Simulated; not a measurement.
# F12K2Nb2, PBE: a self-consistent calculation at fixed positions

Program: an electronic-structure code (development build), plane waves with its own PAW datasets. The cell is strained, with displaced atoms. It was generated, and needn't be a real material.

## Input

Lengths are in Å, energies in eV and positions fractional. Keys for the starting density, mixing and convergence are left out.

```yaml
crystal:
  lattice:
    - [5.201376, 0.000753, -0.004296]
    - [0.000753, 5.216354, -0.006618]
    - [-0.008336, -0.01284, 10.137432]
  atoms:
    - { symbol: F, position: [0.325282, 0.15805, 0.106509] }
    - { symbol: F, position: [0.120447, 0.754121, 0.90561] }
    - { symbol: F, position: [0.78598, 0.866085, 0.116745] }
    - { symbol: F, position: [0.883919, 0.185818, 0.888289] }
    - { symbol: F, position: [0.733668, 0.105052, 0.604456] }
    - { symbol: F, position: [0.886481, 0.684017, 0.381955] }
    - { symbol: F, position: [0.287886, 0.846979, 0.626425] }
    - { symbol: F, position: [0.142547, 0.307465, 0.354289] }
    - { symbol: F, position: [0.304351, 0.686962, 0.250001] }
    - { symbol: F, position: [0.671667, 0.710805, 0.760455] }
    - { symbol: F, position: [0.708896, 0.283084, 0.255686] }
    - { symbol: F, position: [0.306984, 0.215075, 0.770039] }
    - { symbol: K, position: [0.499657, 0.494369, 0.001286] }
    - { symbol: K, position: [0.448147, 0.462876, 0.500314] }
    - { symbol: Nb, position: [0.981421, 0.050388, 0.251237] }
    - { symbol: Nb, position: [0.034269, 0.951838, 0.750074] }
kpoints:
  mp_grid: { grid: [4, 4, 2], shift: [0.0, 0.0, 0.0] }
magnetization:
  spin_polarized: false
scf:
  occupations: { method: fermi_dirac }
  lower_state_search: "off"
hamiltonian:
  pseudopotentials: { kind: paw }
  xc: pbe
basis:
  ecutwfc: 420
```

## Result

- Free energy: -21889.9386 eV per cell, -1368.1212 eV per atom (its zero depends on the PAW datasets)
- Energy extrapolated to zero smearing: -21889.9374 eV per cell
- Valence electrons: 128
- k-points at the start of the run: 20
- Spin: not polarised

Electrons near each atom are the smooth valence density's integral over a sphere (radii in Å: F 0.96, K 1.40, Nb 1.40). The spheres may overlap, only waves up to 11 Å⁻¹ are summed, and the values aren't ionic charges.

| Atom | Electrons |
|---|---|
| F 1 | 6.61 |
| F 2 | 6.67 |
| F 3 | 6.66 |
| F 4 | 6.66 |
| F 5 | 6.61 |
| F 6 | 6.58 |
| F 7 | 6.71 |
| F 8 | 6.71 |
| F 9 | 6.60 |
| F 10 | 6.62 |
| F 11 | 6.69 |
| F 12 | 6.67 |
| K 13 | 7.88 |
| K 14 | 7.86 |
| Nb 15 | 11.33 |
| Nb 16 | 11.39 |

Long-wave Fourier components of the smooth valence density, as its integral over the cell times exp(-iG·r), in electrons:

| h k l | d, Å | Re | Im |
|---|---|---|---|
| 0 0 1 | 10.137 | 2.98 | -1.70 |
| 0 1 0 | 5.216 | 14.9 | -1.06 |
| 1 0 0 | 5.201 | 10.7 | -3.61 |
| 0 0 2 | 5.069 | -24.7 | 2.58 |
| 0 1 -1 | 4.643 | 12.2 | -9.66 |
| 0 1 1 | 4.633 | -3.07 | 9.66 |
| 1 0 -1 | 4.631 | -1.90 | 3.33 |
| 1 0 1 | 4.625 | 3.83 | -2.57 |
| 1 1 0 | 3.684 | 24.1 | 7.17 |
| 1 -1 0 | 3.683 | 24.2 | -0.15 |
| 0 1 -2 | 3.640 | -21.2 | 17.0 |
| 1 0 -2 | 3.633 | -18.3 | -18.5 |
| 0 1 2 | 3.631 | -17.7 | -16.7 |
| 1 0 2 | 3.627 | -15.8 | 19.8 |

This state isn't known to be the ground state.
